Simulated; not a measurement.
# SnCsCl3, PBE: a self-consistent calculation at fixed positions

Program: an electronic-structure code (development build), plane waves with its own PAW datasets. The cell matches entry 1541963 of the Crystallography Open Database, at 1.044 times its volume per atom.

## Input

Lengths are in Å, energies in eV and positions fractional. Keys for the starting density, mixing and convergence are left out.

```yaml
crystal:
  lattice:
    - [5.584515, 0.0, 0.0]
    - [0.0, 5.584515, 0.0]
    - [0.0, 0.0, 5.584515]
  atoms:
    - { symbol: Sn, position: [0.5, 0.5, 0.5] }
    - { symbol: Cs, position: [0.0, 0.0, 0.0] }
    - { symbol: Cl, position: [0.5, 0.5, 0.0] }
    - { symbol: Cl, position: [0.0, 0.5, 0.5] }
    - { symbol: Cl, position: [0.5, 0.0, 0.5] }
kpoints:
  mp_grid: { grid: [3, 3, 3], shift: [0.0, 0.0, 0.0] }
magnetization:
  spin_polarized: false
scf:
  occupations: { method: fermi_dirac }
  lower_state_search: "off"
hamiltonian:
  pseudopotentials: { kind: paw }
  xc: pbe
basis:
  ecutwfc: 420
```

## Result

- Free energy: -14940.8866 eV per cell, -2988.1773 eV per atom (its zero depends on the PAW datasets)
- Energy extrapolated to zero smearing: -14940.8866 eV per cell
- Valence electrons: 44
- k-points at the start of the run: 4
- Spin: not polarised

Electrons near each atom are the smooth valence density's integral over a sphere (radii in Å: Sn 1.40, Cs 1.40, Cl 1.28). The spheres may overlap, only waves up to 11 Å⁻¹ are summed, and the values aren't ionic charges.

| Atom | Electrons |
|---|---|
| Sn 1 | 11.98 |
| Cs 2 | 6.67 |
| Cl 3 | 6.19 |
| Cl 4 | 6.19 |
| Cl 5 | 6.19 |

Long-wave Fourier components of the smooth valence density, as its integral over the cell times exp(-iG·r), in electrons:

| h k l | d, Å | Re | Im |
|---|---|---|---|
| 0 0 1 | 5.585 | -11.1 | 0.00 |
| 0 1 0 | 5.585 | -11.1 | 0.00 |
| 1 0 0 | 5.585 | -11.1 | 0.00 |
| 0 1 1 | 3.949 | 9.55 | 0.00 |
| 0 1 -1 | 3.949 | 9.55 | 0.00 |
| 1 0 1 | 3.949 | 9.55 | 0.00 |
| 1 0 -1 | 3.949 | 9.55 | 0.00 |
| 1 1 0 | 3.949 | 9.55 | 0.00 |
| 1 -1 0 | 3.949 | 9.55 | 0.00 |
| 1 1 1 | 3.224 | 6.52 | 0.00 |
| 1 1 -1 | 3.224 | 6.52 | 0.00 |
| 1 -1 1 | 3.224 | 6.52 | 0.00 |
| 1 -1 -1 | 3.224 | 6.52 | 0.00 |
| 0 0 2 | 2.792 | 19.6 | 0.00 |

This state isn't known to be the ground state.
